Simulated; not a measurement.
# Co2Ti2O6, a composed functional: a self-consistent calculation at fixed positions

Program: an electronic-structure code (development build), plane waves with its own PAW datasets. The cell is a known structure type with other elements put in, at an estimated volume. It was generated, and needn't be a real material.

## Input

Lengths are in Å, energies in eV and positions fractional. Keys for the starting density, mixing and convergence are left out.

```yaml
crystal:
  lattice:
    - [2.20758391, -1.62757462, -4.0558983]
    - [0.0, 2.74270159, -4.0558983]
    - [3.2220482, 1.62757462, 4.0558983]
  atoms:
    - { symbol: Co, position: [0.342, 0.342, 0.026] }
    - { symbol: Co, position: [0.658, 0.658, 0.974] }
    - { symbol: Ti, position: [0.156, 0.156, 0.468] }
    - { symbol: Ti, position: [0.844, 0.844, 0.532] }
    - { symbol: O, position: [0.54, 0.97, 0.77] }
    - { symbol: O, position: [0.26, 0.54, 0.77] }
    - { symbol: O, position: [0.97, 0.26, 0.77] }
    - { symbol: O, position: [0.46, 0.03, 0.23] }
    - { symbol: O, position: [0.74, 0.46, 0.23] }
    - { symbol: O, position: [0.03, 0.74, 0.23] }
kpoints:
  mp_grid: { grid: [5, 5, 4], shift: [0.0, 0.0, 0.0] }
magnetization:
  spin_polarized: false
scf:
  occupations: { method: tetrahedron }
  lower_state_search: "off"
hamiltonian:
  pseudopotentials: { kind: paw }
  xc: { exchange: r2scan, correlation: pbe }
basis:
  ecutwfc: 500
```

## Result

- Free energy: -18688.2299 eV per cell, -1868.8230 eV per atom (its zero depends on the PAW datasets)
- Valence electrons: 94
- k-points at the start of the run: 51
- Spin: not polarised

Electrons near each atom are the smooth valence density's integral over a sphere (radii in Å: Co 1.39, Ti 1.40, O 0.95). The spheres may overlap, only waves up to 11 Å⁻¹ are summed, and the values aren't ionic charges.

| Atom | Electrons |
|---|---|
| Co 1 | 18.01 |
| Co 2 | 18.01 |
| Ti 3 | 11.66 |
| Ti 4 | 11.66 |
| O 5 | 5.84 |
| O 6 | 5.84 |
| O 7 | 5.84 |
| O 8 | 5.84 |
| O 9 | 5.84 |
| O 10 | 5.84 |

Long-wave Fourier components of the smooth valence density, as its integral over the cell times exp(-iG·r), in electrons:

| h k l | d, Å | Re | Im |
|---|---|---|---|
| 0 0 1 | 4.636 | 14.7 | 0.00 |
| 1 1 -1 | 4.056 | -6.17 | 0.00 |
| 0 1 0 | 4.056 | -6.17 | 0.00 |
| 1 0 0 | 4.056 | -6.16 | 0.00 |
| 0 1 -1 | 3.620 | -22.7 | 0.00 |
| 1 1 0 | 3.620 | -22.7 | 0.00 |
| 1 0 -1 | 3.620 | -22.7 | 0.00 |
| 1 0 1 | 2.689 | -20.6 | 0.00 |
| 1 1 -2 | 2.689 | -20.6 | 0.00 |
| 0 1 1 | 2.689 | -20.6 | 0.00 |
| 1 2 -1 | 2.448 | 24.0 | 0.00 |
| 2 1 -1 | 2.448 | 24.0 | 0.00 |
| 1 -1 0 | 2.448 | 24.0 | 0.00 |
| 0 1 -2 | 2.326 | -3.80 | 0.00 |

This state isn't known to be the ground state.
